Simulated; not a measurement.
# BiBeSb2O8, r2SCAN: a self-consistent calculation at fixed positions

Program: an electronic-structure code (development build), plane waves with its own PAW datasets. The cell is a crystal's, with a point defect. It was generated, and needn't be a real material.

## Input

Lengths are in Å, energies in eV and positions fractional. Keys for the starting density, mixing and convergence are left out.

```yaml
crystal:
  lattice:
    - [0.015665, 4.581119, -0.047704]
    - [5.100309, 0.017506, 0.02776]
    - [-1.506017, 2.342198, -5.501325]
  atoms:
    - { symbol: Bi, position: [0.746389, 0.730163, 0.519662] }
    - { symbol: Be, position: [0.242965, 0.240084, 0.499743] }
    - { symbol: Sb, position: [0.003355, 0.968155, 0.966305] }
    - { symbol: Sb, position: [0.532034, 0.536755, 0.01709] }
    - { symbol: O, position: [0.977281, 0.960551, 0.719892] }
    - { symbol: O, position: [0.155825, 0.568413, 0.321075] }
    - { symbol: O, position: [0.024415, 0.040516, 0.321995] }
    - { symbol: O, position: [0.793561, 0.433848, 0.688299] }
    - { symbol: O, position: [0.339626, 0.175844, 0.880633] }
    - { symbol: O, position: [0.723661, 0.327779, 0.132847] }
    - { symbol: O, position: [0.645382, 0.85871, 0.108292] }
    - { symbol: O, position: [0.232694, 0.669769, 0.890465] }
kpoints:
  mp_grid: { grid: [4, 4, 4], shift: [0.0, 0.0, 0.0] }
magnetization:
  spin_polarized: false
scf:
  occupations: { method: cold, width: 0.0184 }
  lower_state_search: "off"
hamiltonian:
  pseudopotentials: { kind: paw }
  xc: r2scan
basis:
  ecutwfc: 500
```

## Result

- Free energy: -30035.7156 eV per cell, -2502.9763 eV per atom (its zero depends on the PAW datasets)
- Energy extrapolated to zero smearing: -30035.7158 eV per cell
- Valence electrons: 95
- k-points at the start of the run: 36
- Spin: not polarised

Electrons near each atom are the smooth valence density's integral over a sphere (radii in Å: Bi 1.40, Be 1.31, Sb 1.40, O 0.95). The spheres may overlap, only waves up to 11 Å⁻¹ are summed, and the values aren't ionic charges.

| Atom | Electrons |
|---|---|
| Bi 1 | 13.28 |
| Be 2 | 1.26 |
| Sb 3 | 16.54 |
| Sb 4 | 14.80 |
| O 5 | 6.24 |
| O 6 | 5.93 |
| O 7 | 5.63 |
| O 8 | 5.88 |
| O 9 | 5.81 |
| O 10 | 5.91 |
| O 11 | 6.19 |
| O 12 | 6.05 |

Long-wave Fourier components of the smooth valence density, as its integral over the cell times exp(-iG·r), in electrons:

| h k l | d, Å | Re | Im |
|---|---|---|---|
| 0 0 1 | 5.468 | 19.6 | 3.05 |
| 0 1 0 | 4.908 | 0.16 | 14.5 |
| 0 1 -1 | 4.276 | 3.12 | -7.93 |
| 1 0 1 | 4.256 | -7.82 | -4.41 |
| 1 0 0 | 4.194 | 8.55 | 11.7 |
| 1 1 0 | 3.387 | 16.6 | -2.04 |
| 1 -1 1 | 3.377 | 15.7 | 3.51 |
| 0 1 1 | 3.241 | 1.75 | -0.93 |
| 1 1 1 | 3.075 | 22.3 | 1.69 |
| 1 -1 0 | 3.021 | 23.2 | -3.89 |
| 1 0 2 | 2.882 | 14.5 | 16.5 |
| 1 0 -1 | 2.824 | -9.48 | -8.77 |
| 1 -1 2 | 2.746 | 19.3 | 1.78 |
| 0 0 2 | 2.734 | 11.6 | 1.95 |

This state isn't known to be the ground state.
